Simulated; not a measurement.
# Sb2Ag6S6, a composed functional: a self-consistent calculation at fixed positions

Program: an electronic-structure code (development build), plane waves with its own PAW datasets. The cell matches entry 1011162 of the Crystallography Open Database, at 1.006 times its volume per atom.

## Input

Lengths are in Å, energies in eV and positions fractional. Keys for the starting density, mixing and convergence are left out.

```yaml
crystal:
  lattice:
    - [5.53052675, 3.19304762, 2.90886671]
    - [-5.53052675, 3.19304762, 2.90886671]
    - [0.0, -6.38610525, 2.90886671]
  atoms:
    - { symbol: Sb, position: [0.0, 0.0, 0.0] }
    - { symbol: Sb, position: [0.5, 0.5, 0.5] }
    - { symbol: Ag, position: [0.46, 0.265, 0.905] }
    - { symbol: Ag, position: [0.905, 0.46, 0.265] }
    - { symbol: Ag, position: [0.265, 0.905, 0.46] }
    - { symbol: Ag, position: [0.405, 0.765, 0.96] }
    - { symbol: Ag, position: [0.765, 0.96, 0.405] }
    - { symbol: Ag, position: [0.96, 0.405, 0.765] }
    - { symbol: S, position: [0.575, 0.24, 0.25] }
    - { symbol: S, position: [0.25, 0.575, 0.24] }
    - { symbol: S, position: [0.24, 0.25, 0.575] }
    - { symbol: S, position: [0.75, 0.74, 0.075] }
    - { symbol: S, position: [0.74, 0.075, 0.75] }
    - { symbol: S, position: [0.075, 0.75, 0.74] }
kpoints:
  mp_grid: { grid: [3, 3, 3], shift: [0.5, 0.5, 0.5] }
magnetization:
  spin_polarized: false
scf:
  occupations: { method: methfessel_paxton, width: 0.2101 }
  lower_state_search: "off"
hamiltonian:
  pseudopotentials: { kind: paw }
  xc: { exchange: slater, correlation: vwn5 }
basis:
  ecutwfc: 420
```

## Result

- Free energy: -62643.9374 eV per cell, -4474.5670 eV per atom (its zero depends on the PAW datasets)
- Energy extrapolated to zero smearing: -62643.9374 eV per cell
- Valence electrons: 180
- k-points at the start of the run: 6
- Spin: not polarised

Electrons near each atom are the smooth valence density's integral over a sphere (radii in Å: Sb 1.40, Ag 1.40, S 1.32). The spheres may overlap, only waves up to 11 Å⁻¹ are summed, and the values aren't ionic charges.

| Atom | Electrons |
|---|---|
| Sb 1 | 13.09 |
| Sb 2 | 13.09 |
| Ag 3 | 18.05 |
| Ag 4 | 18.05 |
| Ag 5 | 18.05 |
| Ag 6 | 18.05 |
| Ag 7 | 18.05 |
| Ag 8 | 18.05 |
| S 9 | 5.35 |
| S 10 | 5.35 |
| S 11 | 5.35 |
| S 12 | 5.35 |
| S 13 | 5.35 |
| S 14 | 5.35 |

Long-wave Fourier components of the smooth valence density, as its integral over the cell times exp(-iG·r), in electrons:

| h k l | d, Å | Re | Im |
|---|---|---|---|
| 1 0 -1 | 5.530 | -16.1 | 0.00 |
| 1 -1 0 | 5.530 | -16.1 | 0.00 |
| 0 1 -1 | 5.530 | -16.1 | 0.00 |
| 1 0 1 | 3.971 | 10.1 | -5.99 |
| 0 1 1 | 3.971 | 10.1 | -5.99 |
| 1 1 0 | 3.971 | 10.1 | -5.99 |
| 2 -1 0 | 3.344 | -37.0 | 12.6 |
| 2 0 -1 | 3.344 | 37.0 | -12.6 |
| 1 -2 0 | 3.344 | 37.0 | 12.6 |
| 0 1 -2 | 3.344 | 37.0 | 12.6 |
| 0 2 -1 | 3.344 | -37.0 | 12.6 |
| 1 0 -2 | 3.344 | -37.0 | -12.6 |
| 2 0 0 | 3.225 | 17.3 | 37.0 |
| 0 0 2 | 3.225 | 17.3 | 37.0 |

This state isn't known to be the ground state.
